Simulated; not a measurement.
# PbNiF6Co, PBE: a self-consistent calculation at fixed positions

Program: an electronic-structure code (development build), plane waves with its own PAW datasets. The cell is a crystal's, with a point defect. It was generated, and needn't be a real material.

## Input

Lengths are in Å, energies in eV and positions fractional. Keys for the starting density, mixing and convergence are left out.

```yaml
crystal:
  lattice:
    - [2.674803, 4.573945, -0.087859]
    - [-2.601226, 4.531465, -0.160331]
    - [0.040389, -3.163483, 5.117322]
  atoms:
    - { symbol: Pb, position: [0.503239, 0.521293, 0.514192], spin: 0.0 }
    - { symbol: Ni, position: [0.97753, 0.99781, 0.9841], spin: 2.0 }
    - { symbol: F, position: [0.230814, 0.623581, 0.76014], spin: 0.0 }
    - { symbol: F, position: [0.905031, 0.225913, 0.760035], spin: 0.0 }
    - { symbol: F, position: [0.623723, 0.906967, 0.748267], spin: 0.0 }
    - { symbol: F, position: [0.776567, 0.398701, 0.251259], spin: 0.0 }
    - { symbol: F, position: [0.097469, 0.747159, 0.21956], spin: 0.0 }
    - { symbol: F, position: [0.373344, 0.10469, 0.23679], spin: 0.0 }
    - { symbol: Co, position: [0.653458, 0.742132, 0.11354], spin: 3.0 }
kpoints:
  mp_grid: { grid: [4, 4, 4], shift: [0.0, 0.0, 0.5] }
magnetization:
  spin_polarized: true
scf:
  occupations: { method: fermi_dirac, width: 0.0168 }
hamiltonian:
  pseudopotentials: { kind: paw }
  xc: pbe
total_charge: 1
basis:
  ecutwfc: 420
```

## Result

- Free energy: -27726.5175 eV per cell, -3080.7242 eV per atom (its zero depends on the PAW datasets)
- Energy extrapolated to zero smearing: -27726.5146 eV per cell
- Valence electrons: 90
- k-points at the start of the run: 32
- Spin: collinear
- Total spin moment of the cell: about 4.5 μB

Electrons near each atom are the smooth valence density's integral over a sphere (radii in Å: Pb 1.40, Ni 1.38, F 0.96, Co 1.39). The spheres may overlap, only waves up to 11 Å⁻¹ are summed, and the values aren't ionic charges. The spin moments are the program's own, from other spheres that don't overlap.

| Atom | Electrons | Spin moment, μB |
|---|---|---|
| Pb 1 | 11.94 | -0.05 |
| Ni 2 | 17.60 | 1.51 |
| F 3 | 6.65 | 0.05 |
| F 4 | 6.64 | 0.02 |
| F 5 | 6.72 | 0.01 |
| F 6 | 6.67 | 0.06 |
| F 7 | 6.66 | 0.05 |
| F 8 | 6.75 | 0.07 |
| Co 9 | 16.29 | 2.37 |

Long-wave Fourier components of the smooth valence density, as its integral over the cell times exp(-iG·r), in electrons:

| h k l | d, Å | Re | Im |
|---|---|---|---|
| 0 0 1 | 5.028 | 18.8 | -6.85 |
| 1 1 -1 | 4.419 | 6.17 | -13.3 |
| 1 0 0 | 4.394 | 0.47 | 13.8 |
| 0 1 0 | 4.279 | 6.29 | 15.9 |
| 0 1 -1 | 3.971 | 17.5 | 7.15 |
| 1 0 -1 | 3.930 | 15.0 | 3.59 |
| 1 1 0 | 3.806 | 14.6 | -7.11 |
| 1 1 -2 | 2.982 | 23.5 | -11.9 |
| 1 0 1 | 2.911 | 19.1 | 13.1 |
| 0 1 1 | 2.829 | 24.7 | 11.7 |
| 2 1 -1 | 2.648 | 16.0 | 7.37 |
| 1 -1 0 | 2.637 | 14.5 | 8.50 |
| 1 2 -1 | 2.609 | 14.7 | -1.98 |
| 0 1 -2 | 2.571 | -8.28 | -0.35 |

This state isn't known to be the ground state.
